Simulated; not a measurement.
# SrO2Fe, HSE06: a self-consistent calculation at fixed positions

Program: an electronic-structure code (development build), plane waves with its own PAW datasets. The cell is a crystal's, with a point defect. It was generated, and needn't be a real material.

## Input

Lengths are in Å, energies in eV and positions fractional. Keys for the starting density, mixing and convergence are left out.

```yaml
crystal:
  lattice:
    - [3.928823, -0.018227, 0.059948]
    - [-0.018227, 4.03799, -0.039609]
    - [0.052194, -0.034485, 3.644298]
  atoms:
    - { symbol: Sr, position: [0.471383, 0.490493, 0.497809] }
    - { symbol: O, position: [0.006082, 0.006459, 0.037083] }
    - { symbol: O, position: [0.515288, 0.05321, 0.98617] }
    - { symbol: Fe, position: [0.00866, 0.464038, 0.991821], spin: 4.0 }
kpoints:
  mp_grid: { grid: [3, 3, 3], shift: [0, 0, 0] }
magnetization:
  spin_polarized: true
scf:
  occupations: { method: fermi_dirac }
hamiltonian:
  pseudopotentials: { kind: paw }
  xc: hse06
basis:
  ecutwfc: 420
```

## Result

The hybrid ran on the mesh above. Its free energy and density were then corrected to a 5×5×5 mesh, by adding the change that a PBE run showed between the two meshes.

- Free energy: -9155.6289 eV per cell, -2288.9072 eV per atom (its zero depends on the PAW datasets)
- Valence electrons: 38
- k-points at the start of the run: 14
- Spin: collinear
- Total spin moment of the cell: about 3.8 μB

Electrons near each atom are the smooth valence density's integral over a sphere (radii in Å: Sr 1.40, O 0.95, Fe 1.40). The spheres may overlap, only waves up to 11 Å⁻¹ are summed, and the values aren't ionic charges. The spin moments are the program's own, from other spheres that don't overlap.

| Atom | Electrons | Spin moment, μB |
|---|---|---|
| Sr 1 | 8.27 | -0.06 |
| O 2 | 5.57 | 0.29 |
| O 3 | 5.49 | 0.47 |
| Fe 4 | 15.74 | 2.65 |

Long-wave Fourier components of the smooth valence density, as its integral over the cell times exp(-iG·r), in electrons:

| h k l | d, Å | Re | Im |
|---|---|---|---|
| 0 1 0 | 4.037 | -8.89 | -5.26 |
| 1 0 0 | 3.927 | 6.88 | -1.49 |
| 0 0 1 | 3.643 | 16.5 | -0.15 |
| 1 -1 0 | 2.828 | -6.24 | 2.59 |
| 1 1 0 | 2.803 | -6.36 | 0.58 |
| 0 1 -1 | 2.731 | 1.30 | -2.61 |
| 1 0 1 | 2.711 | 14.4 | -0.36 |
| 0 1 1 | 2.679 | 1.60 | -4.73 |
| 1 0 -1 | 2.632 | 14.2 | 1.03 |
| 1 -1 1 | 2.272 | -12.2 | -0.18 |
| 1 1 1 | 2.230 | -11.9 | -2.69 |
| 1 1 -1 | 2.213 | -11.6 | 0.43 |
| 1 -1 -1 | 2.197 | -11.6 | 2.95 |
| 0 2 0 | 2.019 | 15.7 | 2.10 |

This state isn't known to be the ground state. A hybrid can settle in a wrong state on a partly filled d or f shell, so these values are doubtful.
